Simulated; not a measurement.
# Cl4Se4Nb2, PBE: a self-consistent calculation at fixed positions

Program: an electronic-structure code (development build), plane waves with its own PAW datasets. The cell is disordered. It was generated, and needn't be a real material.

## Input

Lengths are in Å, energies in eV and positions fractional. Keys for the starting density, mixing and convergence are left out.

```yaml
crystal:
  lattice:
    - [7.10595, 1.110982, 0.283927]
    - [-0.201424, 6.241288, 1.03561]
    - [0.230806, -0.840335, 5.775226]
  atoms:
    - { symbol: Cl, position: [0.43327, 0.872061, 0.858485] }
    - { symbol: Cl, position: [0.698851, 0.069255, 0.014796] }
    - { symbol: Se, position: [0.10584, 0.066952, 0.282921] }
    - { symbol: Se, position: [0.93858, 0.322302, 0.773063] }
    - { symbol: Cl, position: [0.399852, 0.668805, 0.463418] }
    - { symbol: Cl, position: [0.299888, 0.283621, 0.9384] }
    - { symbol: Se, position: [0.594852, 0.501929, 0.060125] }
    - { symbol: Se, position: [0.857708, 0.729272, 0.286335] }
    - { symbol: Nb, position: [0.582779, 0.195602, 0.514262] }
    - { symbol: Nb, position: [0.033439, 0.80515, 0.76741] }
kpoints:
  mp_grid: { grid: [3, 3, 3], shift: [0.5, 0.0, 0.5] }
magnetization:
  spin_polarized: false
scf:
  occupations: { method: fermi_dirac }
  lower_state_search: "off"
hamiltonian:
  pseudopotentials: { kind: paw }
  xc: pbe
basis:
  ecutwfc: 420
```

## Result

- Free energy: -35291.5230 eV per cell, -3529.1523 eV per atom (its zero depends on the PAW datasets)
- Energy extrapolated to zero smearing: -35291.3074 eV per cell
- Valence electrons: 118
- k-points at the start of the run: 14
- Spin: not polarised

Electrons near each atom are the smooth valence density's integral over a sphere (radii in Å: Cl 1.28, Se 1.40, Nb 1.40). The spheres may overlap, only waves up to 11 Å⁻¹ are summed, and the values aren't ionic charges.

| Atom | Electrons |
|---|---|
| Cl 1 | 6.13 |
| Cl 2 | 6.15 |
| Se 3 | 14.62 |
| Se 4 | 14.65 |
| Cl 5 | 6.07 |
| Cl 6 | 6.11 |
| Se 7 | 14.60 |
| Se 8 | 14.65 |
| Nb 9 | 10.68 |
| Nb 10 | 10.69 |

Long-wave Fourier components of the smooth valence density, as its integral over the cell times exp(-iG·r), in electrons:

| h k l | d, Å | Re | Im |
|---|---|---|---|
| 1 0 0 | 7.129 | 9.11 | 13.2 |
| 0 1 0 | 6.278 | 3.15 | -3.23 |
| 0 0 1 | 5.831 | 8.90 | -2.81 |
| 1 1 0 | 5.038 | 10.9 | -7.86 |
| 1 0 1 | 4.638 | -0.86 | 7.07 |
| 1 -1 0 | 4.441 | 13.5 | -15.9 |
| 1 0 -1 | 4.399 | -9.93 | 1.17 |
| 0 1 1 | 4.298 | 1.78 | -7.77 |
| 0 1 -1 | 4.248 | -20.6 | 2.42 |
| 1 1 1 | 3.905 | 1.08 | -8.28 |
| 1 1 -1 | 3.726 | 1.36 | -9.76 |
| 1 -1 1 | 3.577 | -4.46 | -31.0 |
| 2 0 0 | 3.564 | 21.6 | -5.31 |
| 1 -1 -1 | 3.491 | 21.7 | 33.3 |

This state isn't known to be the ground state.
